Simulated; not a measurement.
# Sb2Be4, r2SCAN: a self-consistent calculation at fixed positions

Program: an electronic-structure code (development build), plane waves with its own PAW datasets. The cell is a known structure type with other elements put in, at an estimated volume. It was generated, and needn't be a real material.

## Input

Lengths are in Å, energies in eV and positions fractional. Keys for the starting density, mixing and convergence are left out.

```yaml
crystal:
  lattice:
    - [0.0, 3.653294, 3.653294]
    - [3.653294, 0.0, 3.653294]
    - [3.653294, 3.653294, 0.0]
  atoms:
    - { symbol: Sb, position: [0.0, 0.0, 0.0] }
    - { symbol: Sb, position: [0.25, 0.25, 0.25] }
    - { symbol: Be, position: [0.625, 0.625, 0.625] }
    - { symbol: Be, position: [0.125, 0.625, 0.625] }
    - { symbol: Be, position: [0.625, 0.625, 0.125] }
    - { symbol: Be, position: [0.625, 0.125, 0.625] }
kpoints:
  mp_grid: { grid: [4, 4, 4], shift: [0.0, 0.0, 0.0] }
magnetization:
  spin_polarized: false
scf:
  occupations: { method: fermi_dirac }
  lower_state_search: "off"
hamiltonian:
  pseudopotentials: { kind: paw }
  xc: r2scan
basis:
  ecutwfc: 500
```

## Result

- Free energy: -13366.9976 eV per cell, -2227.8329 eV per atom (its zero depends on the PAW datasets)
- Energy extrapolated to zero smearing: -13366.9398 eV per cell
- Valence electrons: 38
- k-points at the start of the run: 8
- Spin: not polarised

Electrons near each atom are the smooth valence density's integral over a sphere (radii in Å: Sb 1.40, Be 1.31). The spheres may overlap, only waves up to 11 Å⁻¹ are summed, and the values aren't ionic charges.

| Atom | Electrons |
|---|---|
| Sb 1 | 13.01 |
| Sb 2 | 13.01 |
| Be 3 | 1.51 |
| Be 4 | 1.51 |
| Be 5 | 1.51 |
| Be 6 | 1.51 |

Long-wave Fourier components of the smooth valence density, as its integral over the cell times exp(-iG·r), in electrons:

| h k l | d, Å | Re | Im |
|---|---|---|---|
| 0 1 0 | 4.218 | 9.66 | -9.66 |
| 1 0 0 | 4.218 | 9.66 | -9.66 |
| 0 0 1 | 4.218 | 9.66 | -9.66 |
| 1 1 1 | 4.218 | 9.66 | 9.66 |
| 1 -1 0 | 2.583 | 15.5 | 0.00 |
| 0 1 -1 | 2.583 | 15.5 | 0.00 |
| 1 0 -1 | 2.583 | 15.5 | 0.00 |
| 1 1 2 | 2.583 | 15.5 | 0.00 |
| 1 2 1 | 2.583 | 15.5 | 0.00 |
| 2 1 1 | 2.583 | 15.5 | 0.00 |
| 0 2 1 | 2.203 | 6.59 | 6.59 |
| 1 2 0 | 2.203 | 6.59 | 6.59 |
| 1 -1 1 | 2.203 | 6.59 | -6.59 |
| 1 -1 -1 | 2.203 | 6.59 | 6.59 |

This state isn't known to be the ground state.
